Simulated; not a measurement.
# ThBa2Cu2S5, r2SCAN: a self-consistent calculation at fixed positions

Program: an electronic-structure code (development build), plane waves with its own PAW datasets. The cell matches entry 1562707 of the Crystallography Open Database, at 0.980 times its volume per atom.

## Input

Lengths are in Å, energies in eV and positions fractional. Keys for the starting density, mixing and convergence are left out.

```yaml
crystal:
  lattice:
    - [0.0, 4.088813, 0.0]
    - [6.736175, -2.044407, 0.0]
    - [-2.678188, 2.044407, -8.360435]
  atoms:
    - { symbol: Th, position: [0.0, 0.0, 0.0] }
    - { symbol: Ba, position: [0.17549, 0.65858, 0.3076] }
    - { symbol: Ba, position: [0.82451, 0.34142, 0.6924] }
    - { symbol: Cu, position: [0.55513, 0.81054, 0.70028] }
    - { symbol: Cu, position: [0.44487, 0.18946, 0.29972] }
    - { symbol: S, position: [0.14893, 0.9839, 0.68604] }
    - { symbol: S, position: [0.85107, 0.0161, 0.31396] }
    - { symbol: S, position: [0.38445, 0.70392, 0.93502] }
    - { symbol: S, position: [0.61555, 0.29608, 0.06498] }
    - { symbol: S, position: [0.5, 0.5, 0.5] }
kpoints:
  mp_grid: { grid: [5, 3, 2], shift: [0.5, 0.0, 0.5] }
magnetization:
  spin_polarized: false
scf:
  occupations: { method: fermi_dirac }
  lower_state_search: "off"
hamiltonian:
  pseudopotentials: { kind: paw }
  xc: r2scan
basis:
  ecutwfc: 500
```

## Result

- Free energy: -42983.0878 eV per cell, -4298.3088 eV per atom (its zero depends on the PAW datasets)
- Energy extrapolated to zero smearing: -42983.0876 eV per cell
- Valence electrons: 100
- k-points at the start of the run: 15
- Spin: not polarised

Electrons near each atom are the smooth valence density's integral over a sphere (radii in Å: Th 1.40, Ba 1.40, Cu 1.40, S 1.32). The spheres may overlap, only waves up to 11 Å⁻¹ are summed, and the values aren't ionic charges.

| Atom | Electrons |
|---|---|
| Th 1 | 8.61 |
| Ba 2 | 7.38 |
| Ba 3 | 7.38 |
| Cu 4 | 18.71 |
| Cu 5 | 18.71 |
| S 6 | 5.47 |
| S 7 | 5.47 |
| S 8 | 5.46 |
| S 9 | 5.46 |
| S 10 | 5.55 |

Long-wave Fourier components of the smooth valence density, as the integral over the cell of the density times exp(-iG·r), in electrons:

| h k l | d, Å | Re | Im |
|---|---|---|---|
| 0 0 1 | 8.360 | -6.88 | 0.00 |
| 0 1 0 | 6.415 | 16.1 | 0.00 |
| 0 1 -1 | 6.060 | 30.5 | 0.00 |
| 0 1 1 | 4.473 | -20.1 | 0.00 |
| 0 0 2 | 4.180 | -24.3 | 0.00 |
| 0 1 -2 | 4.125 | -17.1 | 0.00 |
| 1 0 0 | 3.874 | -24.8 | 0.00 |
| 1 -1 1 | 3.874 | -24.8 | 0.00 |
| 1 -1 0 | 3.719 | -0.79 | 0.00 |
| 1 0 1 | 3.719 | -0.79 | 0.00 |
| 0 2 -1 | 3.357 | 28.9 | 0.00 |
| 1 0 -1 | 3.342 | 19.8 | 0.00 |
| 1 -1 2 | 3.342 | 19.8 | 0.00 |
| 0 2 0 | 3.208 | -16.5 | 0.00 |

This state isn't known to be the ground state.
